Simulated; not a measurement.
# Br2F7Rb2, r2SCAN: a self-consistent calculation at fixed positions

Program: an electronic-structure code (development build), plane waves with its own PAW datasets. The cell is a crystal's, with a point defect. It was generated, and needn't be a real material.

## Input

Lengths are in Å, energies in eV and positions fractional. Keys for the starting density, mixing and convergence are left out.

```yaml
crystal:
  lattice:
    - [-0.010724, 6.429669, 0.013474]
    - [6.390167, -0.010724, -0.01532]
    - [3.203579, 3.197285, -5.756875]
  atoms:
    - { symbol: Br, position: [0.497712, 0.989796, 0.99602] }
    - { symbol: Br, position: [0.988698, 0.497881, 0.980527] }
    - { symbol: F, position: [0.76552, 0.230955, 0.786523] }
    - { symbol: F, position: [0.247127, 0.465592, 0.786317] }
    - { symbol: F, position: [0.481418, 0.978739, 0.740218] }
    - { symbol: F, position: [0.729569, 0.530932, 0.269016] }
    - { symbol: F, position: [0.226369, 0.740583, 0.212326] }
    - { symbol: F, position: [0.073594, 0.273202, 0.220536] }
    - { symbol: F, position: [0.532655, 0.019194, 0.21895] }
    - { symbol: Rb, position: [0.008543, 0.004754, 0.987702] }
    - { symbol: Rb, position: [0.514447, 0.496753, 0.017613] }
kpoints:
  mp_grid: { grid: [3, 3, 3], shift: [0.5, 0.5, 0.5] }
magnetization:
  spin_polarized: false
scf:
  occupations: { method: gaussian, width: 0.0302 }
  lower_state_search: "off"
hamiltonian:
  pseudopotentials: { kind: paw }
  xc: r2scan
basis:
  ecutwfc: 500
```

## Result

- Free energy: -17804.9034 eV per cell, -1618.6276 eV per atom (its zero depends on the PAW datasets)
- Energy extrapolated to zero smearing: -17804.8987 eV per cell
- Valence electrons: 81
- k-points at the start of the run: 14
- Spin: not polarised

Electrons near each atom are the smooth valence density's integral over a sphere (radii in Å: Br 1.40, F 0.96, Rb 1.40). The spheres may overlap, only waves up to 11 Å⁻¹ are summed, and the values aren't ionic charges.

| Atom | Electrons |
|---|---|
| Br 1 | 7.04 |
| Br 2 | 6.57 |
| F 3 | 6.75 |
| F 4 | 6.75 |
| F 5 | 6.68 |
| F 6 | 6.63 |
| F 7 | 6.72 |
| F 8 | 6.65 |
| F 9 | 6.73 |
| Rb 10 | 7.52 |
| Rb 11 | 7.53 |

Long-wave Fourier components of the smooth valence density, as its integral over the cell times exp(-iG·r), in electrons:

| h k l | d, Å | Re | Im |
|---|---|---|---|
| 0 0 1 | 5.756 | 29.9 | -6.15 |
| 1 0 0 | 5.623 | -6.08 | -1.68 |
| 1 0 1 | 5.603 | 0.34 | -5.70 |
| 0 1 1 | 5.598 | 7.36 | 1.42 |
| 0 1 0 | 5.576 | -0.55 | -6.63 |
| 1 -1 0 | 4.540 | -16.5 | 6.67 |
| 1 1 1 | 4.525 | -8.12 | 1.93 |
| 1 -1 -1 | 3.576 | 7.27 | 5.81 |
| 1 1 2 | 3.558 | 6.74 | 4.39 |
| 1 1 0 | 3.557 | -1.40 | -4.74 |
| 1 -1 1 | 3.554 | -6.69 | -0.89 |
| 1 0 -1 | 3.301 | 1.26 | 1.69 |
| 0 1 2 | 3.297 | 3.23 | 0.32 |
| 1 0 2 | 3.289 | 1.00 | 4.97 |

This state isn't known to be the ground state.
